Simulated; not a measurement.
# TiB2, r2SCAN: a self-consistent calculation at fixed positions

Program: an electronic-structure code (development build), plane waves with its own PAW datasets. The cell is a known structure type with other elements put in, then strained and with its atoms displaced. It was generated, and needn't be a real material.

## Input

Lengths are in Å, energies in eV and positions fractional. Keys for the starting density, mixing and convergence are left out.

```yaml
crystal:
  lattice:
    - [-1.888699, 2.054579, -0.001342]
    - [1.865722, -0.023839, 3.887114]
    - [1.860062, 2.028046, -0.009789]
  atoms:
    - { symbol: Ti, position: [0.032559, 0.024879, 0.980933] }
    - { symbol: B, position: [0.324335, 0.627795, 0.697779] }
    - { symbol: B, position: [0.670619, 0.355091, 0.303749] }
kpoints:
  mp_grid: { grid: [7, 5, 7], shift: [0.5, 0.0, 0.5] }
magnetization:
  spin_polarized: false
scf:
  occupations: { method: fermi_dirac }
  lower_state_search: "off"
hamiltonian:
  pseudopotentials: { kind: paw }
  xc: r2scan
basis:
  ecutwfc: 500
```

## Result

- Free energy: -2815.9118 eV per cell, -938.6373 eV per atom (its zero depends on the PAW datasets)
- Energy extrapolated to zero smearing: -2815.8865 eV per cell
- Valence electrons: 18
- k-points at the start of the run: 123
- Spin: not polarised

Electrons near each atom are the smooth valence density's integral over a sphere (radii in Å: Ti 1.40, B 1.15). The spheres may overlap, only waves up to 11 Å⁻¹ are summed, and the values aren't ionic charges.

| Atom | Electrons |
|---|---|
| Ti 1 | 11.40 |
| B 2 | 2.63 |
| B 3 | 2.71 |

Long-wave Fourier components of the smooth valence density, as its integral over the cell times exp(-iG·r), in electrons:

| h k l | d, Å | Re | Im |
|---|---|---|---|
| 0 1 0 | 3.891 | 6.24 | -1.53 |
| 1 -1 0 | 2.619 | 5.74 | -0.29 |
| 1 0 0 | 2.618 | 5.38 | -1.37 |
| 0 0 1 | 2.592 | 5.73 | 0.79 |
| 0 1 1 | 2.580 | 5.37 | -0.29 |
| 1 0 1 | 2.041 | 5.96 | -0.40 |
| 0 2 0 | 1.946 | 4.18 | -1.42 |
| 1 -2 0 | 1.897 | 5.02 | 0.41 |
| 1 1 0 | 1.897 | 4.76 | -1.48 |
| 0 1 -1 | 1.891 | 4.85 | -1.14 |
| 0 2 1 | 1.878 | 4.87 | -0.74 |
| 1 -1 -1 | 1.874 | 4.89 | -0.73 |
| 1 -1 1 | 1.812 | 3.73 | 0.33 |
| 1 1 1 | 1.804 | 3.73 | -0.99 |

This state isn't known to be the ground state.
